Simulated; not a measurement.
# Sc5Pd4B6, a composed functional: a self-consistent calculation at fixed positions

Program: an electronic-structure code (development build), plane waves with its own PAW datasets. The cell is a known structure type with other elements put in, then strained and with its atoms displaced. It was generated, and needn't be a real material.

## Input

Lengths are in Å, energies in eV and positions fractional. Keys for the starting density, mixing and convergence are left out.

```yaml
crystal:
  lattice:
    - [-1.899069, 4.501775, 6.049206]
    - [3.651884, -0.007243, -0.038992]
    - [1.88184, 4.23686, -5.86397]
  atoms:
    - { symbol: Sc, position: [0.00687, 0.015688, 0.98991] }
    - { symbol: Sc, position: [0.260694, 0.284358, 0.731662] }
    - { symbol: Sc, position: [0.707144, 0.665447, 0.274481] }
    - { symbol: Sc, position: [0.652325, 0.511962, 0.672204] }
    - { symbol: Sc, position: [0.308808, 0.493935, 0.311111] }
    - { symbol: Pd, position: [0.435233, 0.186783, 0.104876] }
    - { symbol: Pd, position: [0.890913, 0.16204, 0.57241] }
    - { symbol: Pd, position: [0.566527, 0.816837, 0.900072] }
    - { symbol: Pd, position: [0.103554, 0.860193, 0.447796] }
    - { symbol: B, position: [0.722027, 0.359611, 0.02534] }
    - { symbol: B, position: [0.9799, 0.376541, 0.258317] }
    - { symbol: B, position: [0.279593, 0.663868, 0.973205] }
    - { symbol: B, position: [0.032286, 0.66683, 0.747817] }
    - { symbol: B, position: [0.424197, 0.881926, 0.605173] }
    - { symbol: B, position: [0.545479, 0.061509, 0.389871] }
kpoints:
  mp_grid: { grid: [3, 5, 3], shift: [0.0, 0.5, 0.0] }
magnetization:
  spin_polarized: false
scf:
  occupations: { method: fermi_dirac, width: 0.1433 }
  lower_state_search: "off"
hamiltonian:
  pseudopotentials: { kind: paw }
  xc: { exchange: r2scan, correlation: pbe }
basis:
  ecutwfc: 500
```

## Result

- Free energy: -39589.1371 eV per cell, -2639.2758 eV per atom (its zero depends on the PAW datasets)
- Energy extrapolated to zero smearing: -39588.8790 eV per cell
- Valence electrons: 145
- k-points at the start of the run: 23
- Spin: not polarised

Electrons near each atom are the smooth valence density's integral over a sphere (radii in Å: Sc 1.40, Pd 1.40, B 1.15). The spheres may overlap, only waves up to 11 Å⁻¹ are summed, and the values aren't ionic charges.

| Atom | Electrons |
|---|---|
| Sc 1 | 9.46 |
| Sc 2 | 9.94 |
| Sc 3 | 9.87 |
| Sc 4 | 9.83 |
| Sc 5 | 9.88 |
| Pd 6 | 18.01 |
| Pd 7 | 17.62 |
| Pd 8 | 17.92 |
| Pd 9 | 17.66 |
| B 10 | 2.78 |
| B 11 | 2.65 |
| B 12 | 2.86 |
| B 13 | 2.77 |
| B 14 | 2.95 |
| B 15 | 3.03 |

Long-wave Fourier components of the smooth valence density, as its integral over the cell times exp(-iG·r), in electrons:

| h k l | d, Å | Re | Im |
|---|---|---|---|
| 1 0 0 | 7.181 | -7.68 | -1.93 |
| 0 0 1 | 6.893 | -4.33 | 1.73 |
| 1 0 -1 | 5.932 | -21.3 | -3.03 |
| 1 0 1 | 4.366 | -36.7 | 2.11 |
| 2 0 -1 | 3.662 | 8.23 | -0.65 |
| 2 0 0 | 3.591 | 12.4 | -5.11 |
| 1 0 -2 | 3.546 | 9.73 | 0.16 |
| 1 -1 -1 | 3.511 | 19.4 | -0.13 |
| 0 1 0 | 3.469 | 11.8 | -1.47 |
| 0 0 2 | 3.447 | 9.99 | -1.89 |
| 1 -1 0 | 3.373 | 18.7 | 0.47 |
| 0 1 1 | 3.365 | 5.68 | 2.72 |
| 2 -1 -1 | 2.979 | 0.16 | 3.65 |
| 2 0 -2 | 2.966 | -1.52 | 0.64 |

This state isn't known to be the ground state.
